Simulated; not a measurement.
# Co2F6, PBE +U: a self-consistent calculation at fixed positions

Program: an electronic-structure code (development build), plane waves with its own PAW datasets. The cell is a known structure type with other elements put in, at an estimated volume. It was generated, and needn't be a real material.

## Input

Lengths are in Å, energies in eV and positions fractional. Keys for the starting density, mixing and convergence are left out.

```yaml
crystal:
  lattice:
    - [3.80518345, 0.0, 0.0]
    - [0.0, 3.80518345, 0.0]
    - [0.0, 0.0, 7.6103669]
  symmetry: { detect: false, time_reversal: true }
  atoms:
    - { symbol: Co, position: [0.0, 0.0, 0.0], spin: 4.0 }
    - { symbol: Co, position: [0.0, 0.0, 0.5], spin: -4.0 }
    - { symbol: F, position: [0.5, 0.0, 0.0] }
    - { symbol: F, position: [0.5, 0.0, 0.5] }
    - { symbol: F, position: [0.0, 0.5, 0.0] }
    - { symbol: F, position: [0.0, 0.5, 0.5] }
    - { symbol: F, position: [0.0, 0.0, 0.25] }
    - { symbol: F, position: [0.0, 0.0, 0.75] }
kpoints:
  mp_grid: { grid: [5, 5, 3], shift: [0.0, 0.0, 0.0] }
magnetization:
  spin_polarized: true
scf:
  occupations: { method: fermi_dirac }
  lower_state_search: "off"
hamiltonian:
  pseudopotentials: { kind: paw }
  xc: pbe
  hubbard:
    projectors: all-electron-ortho-atomic
    sites: [{ l: d, u_eff: 4.01, site: 0 }, { l: d, u_eff: 4.01, site: 1 }]
basis:
  ecutwfc: 420
```

## Result

- Free energy: -15096.4518 eV per cell, -1887.0565 eV per atom (its zero depends on the PAW datasets)
- Energy extrapolated to zero smearing: -15096.4475 eV per cell
- Valence electrons: 76
- k-points at the start of the run: 38
- Spin: collinear
- Total spin moment of the cell: about 0.0 μB

Electrons near each atom are the smooth valence density's integral over a sphere (radii in Å: Co 1.39, F 0.96). The spheres may overlap, only waves up to 11 Å⁻¹ are summed, and the values aren't ionic charges. The spin moments are the program's own, from other spheres that don't overlap.

| Atom | Electrons | Spin moment, μB |
|---|---|---|
| Co 1 | 17.10 | 3.10 |
| Co 2 | 17.10 | -3.11 |
| F 3 | 6.73 | 0.19 |
| F 4 | 6.74 | -0.16 |
| F 5 | 6.74 | 0.19 |
| F 6 | 6.74 | -0.18 |
| F 7 | 6.73 | -0.02 |
| F 8 | 6.73 | -0.02 |

Long-wave Fourier components of the smooth valence density, as the integral over the cell of the density times exp(-iG·r), in electrons:

| h k l | d, Å | Re | Im |
|---|---|---|---|
| 0 0 1 | 7.610 | -0.04 | 0.00 |
| 0 0 2 | 3.805 | 38.8 | 0.00 |
| 0 1 0 | 3.805 | 38.8 | 0.00 |
| 1 0 0 | 3.805 | 38.8 | 0.00 |
| 0 1 1 | 3.404 | -0.04 | 0.00 |
| 0 1 -1 | 3.404 | 0.04 | 0.00 |
| 1 0 1 | 3.404 | 0.04 | 0.00 |
| 1 0 -1 | 3.404 | 0.05 | 0.00 |
| 0 1 2 | 2.691 | 12.8 | 0.00 |
| 0 1 -2 | 2.691 | 12.7 | 0.00 |
| 1 0 2 | 2.691 | 12.7 | 0.00 |
| 1 0 -2 | 2.691 | 12.7 | 0.00 |
| 1 1 0 | 2.691 | 12.8 | 0.00 |
| 1 -1 0 | 2.691 | 12.6 | 0.00 |

This state isn't known to be the ground state.
